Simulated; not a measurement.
# Se6Gd2Ba2Au2, a composed functional: a self-consistent calculation at fixed positions

Program: an electronic-structure code (development build), plane waves with its own PAW datasets. The cell is a slab in vacuum. It was generated, and needn't be a real material.

## Input

Lengths are in Å, energies in eV and positions fractional. Keys for the starting density, mixing and convergence are left out.

```yaml
crystal:
  lattice:
    - [11.726353, 0.0, 0.0]
    - [0.533934, 7.450547, 0.0]
    - [0.0, 0.0, 12.085078]
  atoms:
    - { symbol: Se, position: [0.060363, 0.280433, 0.012924] }
    - { symbol: Se, position: [0.665457, 0.83644, 0.250508] }
    - { symbol: Se, position: [0.007233, 0.779672, 0.124778] }
    - { symbol: Se, position: [0.536988, 0.369984, 0.196326] }
    - { symbol: Gd, position: [0.105995, 0.105338, 0.21724] }
    - { symbol: Gd, position: [0.533582, 0.036145, 0.074482] }
    - { symbol: Ba, position: [0.285391, 0.524862, 0.063113] }
    - { symbol: Ba, position: [0.782951, 0.533866, 0.069617] }
    - { symbol: Se, position: [0.329658, 0.921721, 0.16906] }
    - { symbol: Se, position: [0.875144, 0.279623, 0.272889] }
    - { symbol: Au, position: [0.381292, 0.208021, 0.285403] }
    - { symbol: Au, position: [0.82172, 0.99502, 0.155581] }
kpoints:
  mp_grid: { grid: [2, 3, 1], shift: [0.5, 0.0, 0.0] }
magnetization:
  spin_polarized: false
scf:
  occupations: { method: fermi_dirac }
  lower_state_search: "off"
hamiltonian:
  pseudopotentials: { kind: paw }
  xc: { exchange: b88, correlation: lyp }
basis:
  ecutwfc: 420
```

## Result

- Free energy: -89874.3758 eV per cell, -7489.5313 eV per atom (its zero depends on the PAW datasets)
- Energy extrapolated to zero smearing: -89873.9699 eV per cell
- Valence electrons: 190
- k-points at the start of the run: 3
- Spin: not polarised

Electrons near each atom are the smooth valence density's integral over a sphere (radii in Å: Se 1.40, Gd 1.40, Ba 1.40, Au 1.40). The spheres may overlap, only waves up to 11 Å⁻¹ are summed, and the values aren't ionic charges.

| Atom | Electrons |
|---|---|
| Se 1 | 14.89 |
| Se 2 | 14.91 |
| Se 3 | 14.91 |
| Se 4 | 14.98 |
| Gd 5 | 15.75 |
| Gd 6 | 15.82 |
| Ba 7 | 7.28 |
| Ba 8 | 7.31 |
| Se 9 | 15.04 |
| Se 10 | 14.89 |
| Au 11 | 17.76 |
| Au 12 | 17.78 |

Long-wave Fourier components of the smooth valence density, as its integral over the cell times exp(-iG·r), in electrons:

| h k l | d, Å | Re | Im |
|---|---|---|---|
| 0 0 1 | 12.085 | 78.6 | -137 |
| 1 0 0 | 11.696 | 2.04 | 5.10 |
| 1 0 1 | 8.405 | 18.8 | 5.93 |
| 1 0 -1 | 8.405 | 2.59 | -7.55 |
| 0 1 0 | 7.450 | 42.5 | -32.6 |
| 1 1 0 | 6.498 | -17.0 | -0.51 |
| 0 1 1 | 6.342 | -8.02 | -40.4 |
| 0 1 -1 | 6.342 | 35.6 | 38.2 |
| 1 -1 0 | 6.090 | 10.8 | 0.04 |
| 0 0 2 | 6.043 | -49.5 | -71.8 |
| 2 0 0 | 5.848 | 18.7 | 10.9 |
| 1 1 1 | 5.723 | -5.58 | 8.75 |
| 1 1 -1 | 5.723 | -9.19 | 0.08 |
| 1 -1 1 | 5.438 | -13.9 | -8.46 |

This state isn't known to be the ground state.
